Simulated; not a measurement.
# PdHf2, HSE06 with spin-orbit coupling: a self-consistent calculation at fixed positions

Program: an electronic-structure code (development build), plane waves with its own PAW datasets. The cell is strained, with displaced atoms. It was generated, and needn't be a real material.

## Input

Lengths are in Å, energies in eV and positions fractional. Keys for the starting density, mixing and convergence are left out.

```yaml
crystal:
  lattice:
    - [-0.063117, 3.324319, 0.01219]
    - [3.250252, -0.063117, 0.00366]
    - [1.587342, 1.609864, -5.345524]
  atoms:
    - { symbol: Pd, position: [0.973846, 0.985426, 0.015216] }
    - { symbol: Hf, position: [0.317149, 0.301553, 0.354708] }
    - { symbol: Hf, position: [0.665877, 0.661882, 0.679453] }
kpoints:
  mp_grid: { grid: [3, 4, 2], shift: [0, 0, 0] }
magnetization:
  noncollinear: true
  spin_orbit: true
scf:
  occupations: { method: fermi_dirac }
hamiltonian:
  pseudopotentials: { kind: paw_fr }
  xc: hse06
basis:
  ecutwfc: 420
```

## Result

The hybrid ran on the mesh above. Its free energy and density were then corrected to a 6×6×4 mesh, by adding the change that a PBE run showed between the two meshes.

- Free energy: -38422.8830 eV per cell, -12807.6277 eV per atom (its zero depends on the PAW datasets)
- Valence electrons: 70
- k-points at the start of the run: 14
- Spin: spinor wavefunctions, with every site's spin moment under 0.01 μB

Electrons near each atom are the smooth valence density's integral over a sphere (radii in Å: Pd 1.40, Hf 1.40). The spheres may overlap, only waves up to 11 Å⁻¹ are summed, and the values aren't ionic charges.

| Atom | Electrons |
|---|---|
| Pd 1 | 17.39 |
| Hf 2 | 24.04 |
| Hf 3 | 24.05 |

Long-wave Fourier components of the smooth valence density, as its integral over the cell times exp(-iG·r), in electrons:

| h k l | d, Å | Re | Im |
|---|---|---|---|
| 0 0 1 | 5.353 | -7.99 | 1.05 |
| 1 0 0 | 3.180 | -4.34 | 1.13 |
| 1 0 1 | 3.166 | -6.39 | 1.85 |
| 0 1 0 | 3.111 | -2.97 | -0.62 |
| 0 1 1 | 3.106 | -7.44 | -0.20 |
| 0 0 2 | 2.677 | -3.66 | 1.05 |
| 1 0 -1 | 2.441 | 38.4 | 7.19 |
| 1 0 2 | 2.423 | 38.6 | -4.98 |
| 0 1 -1 | 2.405 | 37.6 | 8.15 |
| 0 1 2 | 2.399 | 38.3 | -3.84 |
| 1 -1 0 | 2.369 | 37.9 | -1.10 |
| 1 1 1 | 2.279 | 36.2 | 3.08 |
| 1 -1 -1 | 2.169 | -4.77 | 0.79 |
| 1 -1 1 | 2.163 | -6.09 | 2.26 |

This state isn't known to be the ground state.
